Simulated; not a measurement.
# Na2C4Ag2N4, r2SCAN: a self-consistent calculation at fixed positions

Program: an electronic-structure code (development build), plane waves with its own PAW datasets. The cell is a slab in vacuum. It was generated, and needn't be a real material.

## Input

Lengths are in Å, energies in eV and positions fractional. Keys for the starting density, mixing and convergence are left out.

```yaml
crystal:
  lattice:
    - [3.682945, 0.0, 0.0]
    - [1.150638, 17.278437, 0.0]
    - [0.0, 0.0, 11.063239]
  atoms:
    - { symbol: Na, position: [0.562264, 0.257636, 0.235004] }
    - { symbol: Na, position: [0.5527, 0.763979, 0.269694] }
    - { symbol: C, position: [0.120407, 0.890667, 0.208022] }
    - { symbol: C, position: [0.514789, 0.609367, 0.090661] }
    - { symbol: C, position: [0.561729, 0.113145, 0.006546] }
    - { symbol: C, position: [0.12762, 0.401801, 0.140174] }
    - { symbol: Ag, position: [0.314163, 0.500938, 0.102916] }
    - { symbol: Ag, position: [0.083937, 0.007299, 0.262087] }
    - { symbol: "N", position: [0.043597, 0.825874, 0.178622] }
    - { symbol: "N", position: [0.594218, 0.670527, 0.074468] }
    - { symbol: "N", position: [0.614055, 0.177863, 0.059951] }
    - { symbol: "N", position: [0.115026, 0.330606, 0.136958] }
kpoints:
  mp_grid: { grid: [5, 1, 1], shift: [0.5, 0.0, 0.0] }
magnetization:
  spin_polarized: false
scf:
  occupations: { method: fermi_dirac }
  lower_state_search: "off"
hamiltonian:
  pseudopotentials: { kind: paw }
  xc: r2scan
basis:
  ecutwfc: 500
```

## Result

- Free energy: -20723.5840 eV per cell, -1726.9653 eV per atom (its zero depends on the PAW datasets)
- Energy extrapolated to zero smearing: -20723.5448 eV per cell
- Valence electrons: 92
- k-points at the start of the run: 3
- Spin: not polarised

Electrons near each atom are the smooth valence density's integral over a sphere (radii in Å: Na 1.40, C 1.06, Ag 1.40, N 1.02). The spheres may overlap, only waves up to 11 Å⁻¹ are summed, and the values aren't ionic charges.

| Atom | Electrons |
|---|---|
| Na 1 | 8.24 |
| Na 2 | 8.22 |
| C 3 | 4.36 |
| C 4 | 4.75 |
| C 5 | 3.96 |
| C 6 | 4.40 |
| Ag 7 | 18.31 |
| Ag 8 | 17.88 |
| N 9 | 5.18 |
| N 10 | 5.36 |
| N 11 | 4.99 |
| N 12 | 5.14 |

Long-wave Fourier components of the smooth valence density, as its integral over the cell times exp(-iG·r), in electrons:

| h k l | d, Å | Re | Im |
|---|---|---|---|
| 0 1 0 | 17.278 | -0.28 | -0.72 |
| 0 0 1 | 11.063 | 38.6 | -67.2 |
| 0 1 1 | 9.317 | -15.2 | -10.3 |
| 0 1 -1 | 9.317 | -19.3 | 2.07 |
| 0 2 0 | 8.639 | 11.5 | 0.34 |
| 0 2 1 | 6.809 | 14.5 | -13.6 |
| 0 2 -1 | 6.809 | -1.24 | 0.56 |
| 0 3 0 | 5.760 | -1.80 | -1.68 |
| 0 0 2 | 5.532 | -23.4 | -36.5 |
| 0 1 2 | 5.268 | -24.5 | 18.6 |
| 0 1 -2 | 5.268 | -19.2 | -27.4 |
| 0 3 1 | 5.109 | -13.1 | -4.24 |
| 0 3 -1 | 5.109 | -13.0 | 5.82 |
| 0 2 2 | 4.659 | 4.17 | -22.6 |

This state isn't known to be the ground state.
